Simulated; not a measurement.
# Cu2O4Ca4Br4, a composed functional: a self-consistent calculation at fixed positions

Program: an electronic-structure code (development build), plane waves with its own PAW datasets. The cell matches entry 2002175 of the Crystallography Open Database, at 0.978 times its volume per atom.

## Input

Lengths are in Å, energies in eV and positions fractional. Keys for the starting density, mixing and convergence are left out.

```yaml
crystal:
  lattice:
    - [0.0, 0.0, 17.13558574]
    - [-3.84617671, 3.84617671, 0.0]
    - [1.92308836, 1.92308836, -8.56779287]
  atoms:
    - { symbol: Cu, position: [0.0, 0.0, 0.0] }
    - { symbol: Cu, position: [0.5, 0.5, 0.0] }
    - { symbol: O, position: [0.25, 0.25, 0.5] }
    - { symbol: O, position: [0.75, 0.75, 0.5] }
    - { symbol: O, position: [0.25, 0.75, 0.5] }
    - { symbol: O, position: [0.75, 0.25, 0.5] }
    - { symbol: Ca, position: [0.4097, 0.0, 0.0] }
    - { symbol: Ca, position: [0.9097, 0.5, 0.0] }
    - { symbol: Ca, position: [0.0903, 0.5, 0.0] }
    - { symbol: Ca, position: [0.5903, 0.0, 0.0] }
    - { symbol: Br, position: [0.1707, 0.0, 0.0] }
    - { symbol: Br, position: [0.6707, 0.5, 0.0] }
    - { symbol: Br, position: [0.3293, 0.5, 0.0] }
    - { symbol: Br, position: [0.8293, 0.0, 0.0] }
kpoints:
  mp_grid: { grid: [4, 4, 7], shift: [0.0, 0.5, 0.0] }
magnetization:
  spin_polarized: true
scf:
  occupations: { method: fermi_dirac }
hamiltonian:
  pseudopotentials: { kind: paw }
  xc:
    exchange: { pbe: { weight: 1.0, kappa: 1.016, mu: 0.1136 } }
    correlation: { lyp: 1.0 }
basis:
  ecutwfc: 420
```

## Result

- Free energy: -33471.1038 eV per cell, -2390.7931 eV per atom (its zero depends on the PAW datasets)
- Energy extrapolated to zero smearing: -33471.0763 eV per cell
- Valence electrons: 130
- k-points at the start of the run: 30
- Spin: collinear, with every site's spin moment under 0.01 μB

Electrons near each atom are the smooth valence density's integral over a sphere (radii in Å: Cu 1.40, O 0.95, Ca 1.40, Br 1.40). The spheres may overlap, only waves up to 11 Å⁻¹ are summed, and the values aren't ionic charges.

| Atom | Electrons |
|---|---|
| Cu 1 | 19.35 |
| Cu 2 | 19.35 |
| O 3 | 5.69 |
| O 4 | 5.69 |
| O 5 | 5.69 |
| O 6 | 5.69 |
| Ca 7 | 8.51 |
| Ca 8 | 8.51 |
| Ca 9 | 8.51 |
| Ca 10 | 8.51 |
| Br 11 | 6.13 |
| Br 12 | 6.13 |
| Br 13 | 6.13 |
| Br 14 | 6.13 |

Long-wave Fourier components of the smooth valence density, as its integral over the cell times exp(-iG·r), in electrons:

| h k l | d, Å | Re | Im |
|---|---|---|---|
| 2 0 -1 | 8.568 | 61.4 | 0.00 |
| 4 0 -2 | 4.284 | 28.2 | 0.00 |
| 1 1 -1 | 3.753 | 17.0 | 0.00 |
| 1 -1 0 | 3.753 | 17.0 | 0.00 |
| 1 1 0 | 3.753 | 17.0 | 0.00 |
| 1 -1 -1 | 3.753 | 17.0 | 0.00 |
| 3 1 -2 | 3.190 | 19.7 | 0.00 |
| 3 -1 -2 | 3.190 | 19.7 | 0.00 |
| 3 1 -1 | 3.190 | 19.7 | 0.00 |
| 3 -1 -1 | 3.190 | 19.7 | 0.00 |
| 6 0 -3 | 2.856 | 34.9 | 0.00 |
| 0 0 1 | 2.720 | 40.7 | 0.00 |
| 0 2 0 | 2.720 | 40.7 | 0.00 |
| 2 0 0 | 2.592 | 14.7 | 0.00 |

This state isn't known to be the ground state.
